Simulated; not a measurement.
# Si4Dy2Rh6, r2SCAN +U: a self-consistent calculation at fixed positions

Program: an electronic-structure code (development build), plane waves with its own PAW datasets. The cell matches entry 1524205 of the Crystallography Open Database, at 1.029 times its volume per atom.

## Input

Lengths are in Å, energies in eV and positions fractional. Keys for the starting density, mixing and convergence are left out.

```yaml
crystal:
  lattice:
    - [5.53914405, 0.0, 3.57530242]
    - [-2.76957203, 4.79704414, 0.0]
    - [5.53914405, 0.0, -3.57530242]
  atoms:
    - { symbol: Si, position: [0.16665, 0.6667, 0.16665] }
    - { symbol: Si, position: [0.66665, 0.6667, 0.66665] }
    - { symbol: Si, position: [0.3333, 0.3333, 0.3333] }
    - { symbol: Si, position: [0.8333, 0.3333, 0.8333] }
    - { symbol: Dy, position: [0.0, 0.0, 0.0] }
    - { symbol: Dy, position: [0.5, 0.0, 0.5] }
    - { symbol: Rh, position: [0.0, 0.0, 0.5] }
    - { symbol: Rh, position: [0.5, 0.0, 0.0] }
    - { symbol: Rh, position: [0.0, 0.5, 0.5] }
    - { symbol: Rh, position: [0.5, 0.5, 0.0] }
    - { symbol: Rh, position: [0.25, 0.5, 0.75] }
    - { symbol: Rh, position: [0.75, 0.5, 0.25] }
kpoints:
  mp_grid: { grid: [3, 4, 3], shift: [0.0, 0.5, 0.0] }
magnetization:
  spin_polarized: true
scf:
  occupations: { method: fermi_dirac }
hamiltonian:
  pseudopotentials: { kind: paw }
  xc: r2scan
  hubbard:
    projectors: all-electron-ortho-atomic
    sites: [{ species: Dy, l: f, u_eff: 4.5 }]
basis:
  ecutwfc: 500
```

## Result

- Free energy: -62296.3734 eV per cell, -5191.3644 eV per atom (its zero depends on the PAW datasets)
- Energy extrapolated to zero smearing: -62296.2924 eV per cell
- Valence electrons: 158
- k-points at the start of the run: 12
- Spin: collinear
- Total spin moment of the cell: about 10.2 μB

Electrons near each atom are the smooth valence density's integral over a sphere (radii in Å: Si 1.40, Dy 1.40, Rh 1.40). The spheres may overlap, only waves up to 11 Å⁻¹ are summed, and the values aren't ionic charges. The spin moments are the program's own, from other spheres that don't overlap.

| Atom | Electrons | Spin moment, μB |
|---|---|---|
| Si 1 | 4.03 | 0.00 |
| Si 2 | 4.03 | 0.00 |
| Si 3 | 4.03 | 0.00 |
| Si 4 | 4.03 | 0.00 |
| Dy 5 | 17.60 | 5.09 |
| Dy 6 | 17.60 | 5.09 |
| Rh 7 | 16.65 | -0.03 |
| Rh 8 | 16.65 | -0.03 |
| Rh 9 | 16.65 | -0.03 |
| Rh 10 | 16.65 | -0.03 |
| Rh 11 | 16.65 | -0.03 |
| Rh 12 | 16.65 | -0.03 |

Long-wave Fourier components of the smooth valence density, as its integral over the cell times exp(-iG·r), in electrons:

| h k l | d, Å | Re | Im |
|---|---|---|---|
| 0 1 0 | 4.797 | -0.86 | 0.00 |
| 1 -1 1 | 4.797 | -0.87 | 0.00 |
| 1 0 1 | 4.797 | -0.88 | 0.00 |
| 1 0 -1 | 3.575 | -38.9 | 0.00 |
| 1 1 -1 | 2.867 | 42.8 | 0.00 |
| 1 -1 -1 | 2.867 | 42.8 | 0.00 |
| 0 1 -2 | 2.867 | 42.8 | 0.00 |
| 2 -1 0 | 2.867 | 42.8 | 0.00 |
| 0 0 2 | 2.867 | 42.8 | 0.00 |
| 2 0 0 | 2.867 | 42.8 | 0.00 |
| 1 -2 1 | 2.770 | 6.37 | 0.00 |
| 1 1 1 | 2.770 | 6.36 | 0.00 |
| 2 -1 2 | 2.770 | 6.35 | 0.00 |
| 0 2 0 | 2.398 | 71.0 | 0.00 |

This state isn't known to be the ground state. An open f shell has many self-consistent states, and a run often ends in a higher one.
